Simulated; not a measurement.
# Tl4Se4, r2SCAN: a self-consistent calculation at fixed positions

Program: an electronic-structure code (development build), plane waves with its own PAW datasets. The cell is a known structure type with other elements put in, then strained and with its atoms displaced. It was generated, and needn't be a real material. It carries a charge of +1 e.

## Input

Lengths are in Å, energies in eV and positions fractional. Keys for the starting density, mixing and convergence are left out.

```yaml
crystal:
  lattice:
    - [-3.979011, 3.96556, 3.466388]
    - [3.985223, -3.984632, 3.495338]
    - [3.990643, 3.996263, -3.488225]
  atoms:
    - { symbol: Tl, position: [0.748269, 0.249722, 0.493965] }
    - { symbol: Tl, position: [0.236177, 0.742583, 0.504197] }
    - { symbol: Tl, position: [0.263579, 0.237472, 0.99401] }
    - { symbol: Tl, position: [0.742412, 0.759381, 0.041631] }
    - { symbol: Se, position: [0.676356, 0.210592, 0.857222] }
    - { symbol: Se, position: [0.205387, 0.343704, 0.53091] }
    - { symbol: Se, position: [0.312115, 0.832934, 0.135282] }
    - { symbol: Se, position: [0.836458, 0.693146, 0.517266] }
kpoints:
  mp_grid: { grid: [4, 4, 3], shift: [0.0, 0.0, 0.0] }
magnetization:
  spin_polarized: false
scf:
  occupations: { method: fermi_dirac }
  lower_state_search: "off"
hamiltonian:
  pseudopotentials: { kind: paw }
  xc: r2scan
total_charge: 1
basis:
  ecutwfc: 500
```

## Result

- Free energy: -67757.3251 eV per cell, -8469.6656 eV per atom (its zero depends on the PAW datasets)
- Energy extrapolated to zero smearing: -67757.2703 eV per cell
- Valence electrons: 115
- k-points at the start of the run: 26
- Spin: not polarised

Electrons near each atom are the smooth valence density's integral over a sphere (radii in Å: Tl 1.40, Se 1.40). The spheres may overlap, only waves up to 11 Å⁻¹ are summed, and the values aren't ionic charges.

| Atom | Electrons |
|---|---|
| Tl 1 | 11.27 |
| Tl 2 | 11.27 |
| Tl 3 | 11.11 |
| Tl 4 | 11.10 |
| Se 5 | 14.87 |
| Se 6 | 14.87 |
| Se 7 | 14.85 |
| Se 8 | 14.95 |

Long-wave Fourier components of the smooth valence density, as the integral over the cell of the density times exp(-iG·r), in electrons:

| h k l | d, Å | Re | Im |
|---|---|---|---|
| 0 0 1 | 5.643 | -10.1 | 2.25 |
| 1 -1 0 | 5.627 | -10.1 | -6.25 |
| 0 1 -1 | 5.255 | -1.84 | 2.32 |
| 0 1 0 | 5.249 | -1.31 | 0.03 |
| 1 0 -1 | 5.240 | -5.96 | -0.55 |
| 1 0 0 | 5.227 | -1.05 | -1.80 |
| 1 -1 -1 | 3.988 | 2.49 | -2.78 |
| 1 -1 1 | 3.981 | 3.23 | -2.13 |
| 1 1 -1 | 3.481 | 15.9 | -7.89 |
| 0 1 -2 | 3.179 | -34.6 | 1.67 |
| 1 0 -2 | 3.178 | 28.8 | 0.61 |
| 1 -2 0 | 3.176 | -26.1 | -4.65 |
| 0 1 1 | 3.175 | 35.0 | -5.72 |
| 1 -2 1 | 3.175 | 32.8 | 2.51 |

This state isn't known to be the ground state.
